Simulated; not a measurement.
# Fe2Cl2O2, r2SCAN50: a self-consistent calculation at fixed positions

Program: an electronic-structure code (development build), plane waves with its own PAW datasets. The cell is strained, with displaced atoms. It was generated, and needn't be a real material.

## Input

Lengths are in Å, energies in eV and positions fractional. Keys for the starting density, mixing and convergence are left out.

```yaml
crystal:
  lattice:
    - [3.866873, -0.00042, -0.00187]
    - [-0.00088, 8.104439, 0.001654]
    - [-0.001633, 0.00069, 3.37857]
  atoms:
    - { symbol: Fe, position: [0.257934, 0.120305, 0.714998], spin: 4.0 }
    - { symbol: Fe, position: [0.753798, 0.887672, 0.261608], spin: 4.0 }
    - { symbol: Cl, position: [0.26995, 0.328049, 0.251361] }
    - { symbol: Cl, position: [0.736164, 0.66426, 0.736854] }
    - { symbol: O, position: [0.225958, 0.948247, 0.253365] }
    - { symbol: O, position: [0.741015, 0.046967, 0.731028] }
kpoints:
  mp_grid: { grid: [3, 1, 3], shift: [0, 0, 0] }
magnetization:
  spin_polarized: true
scf:
  occupations: { method: fermi_dirac, width: 0.0172 }
hamiltonian:
  pseudopotentials: { kind: paw }
  xc: r2scan50
basis:
  ecutwfc: 500
```

## Result

The hybrid ran on the mesh above. Its free energy and density were then corrected to a 5×3×5 mesh, by adding the change that an r2SCAN run showed between the two meshes.

- Free energy: -12272.1213 eV per cell, -2045.3535 eV per atom (its zero depends on the PAW datasets)
- Valence electrons: 58
- k-points at the start of the run: 5
- Spin: collinear
- Total spin moment of the cell: about 10.0 μB

Electrons near each atom are the smooth valence density's integral over a sphere (radii in Å: Fe 1.40, Cl 1.28, O 0.95). The spheres may overlap, only waves up to 11 Å⁻¹ are summed, and the values aren't ionic charges. The spin moments are the program's own, from other spheres that don't overlap.

| Atom | Electrons | Spin moment, μB |
|---|---|---|
| Fe 1 | 15.16 | 4.20 |
| Fe 2 | 15.24 | 4.15 |
| Cl 3 | 6.28 | 0.14 |
| Cl 4 | 6.25 | 0.14 |
| O 5 | 5.81 | 0.34 |
| O 6 | 5.81 | 0.33 |

Long-wave Fourier components of the smooth valence density, as its integral over the cell times exp(-iG·r), in electrons:

| h k l | d, Å | Re | Im |
|---|---|---|---|
| 0 1 0 | 8.104 | 26.9 | -0.49 |
| 0 2 0 | 4.052 | 6.23 | -0.17 |
| 1 0 0 | 3.867 | -0.81 | 0.08 |
| 1 -1 0 | 3.490 | 20.7 | -0.78 |
| 1 1 0 | 3.490 | -19.4 | 1.36 |
| 0 0 1 | 3.379 | -4.51 | -0.29 |
| 0 1 1 | 3.119 | 8.21 | 0.35 |
| 0 1 -1 | 3.118 | -14.0 | 1.75 |
| 1 -2 0 | 2.798 | 11.5 | 0.27 |
| 1 2 0 | 2.797 | -10.1 | 2.75 |
| 0 3 0 | 2.701 | -1.05 | 1.59 |
| 0 2 1 | 2.595 | 28.7 | 1.21 |
| 0 2 -1 | 2.594 | -29.8 | 2.54 |
| 1 0 -1 | 2.546 | -6.32 | 2.35 |

This state isn't known to be the ground state. A hybrid can settle in a wrong state on a partly filled d or f shell, so these values are doubtful.
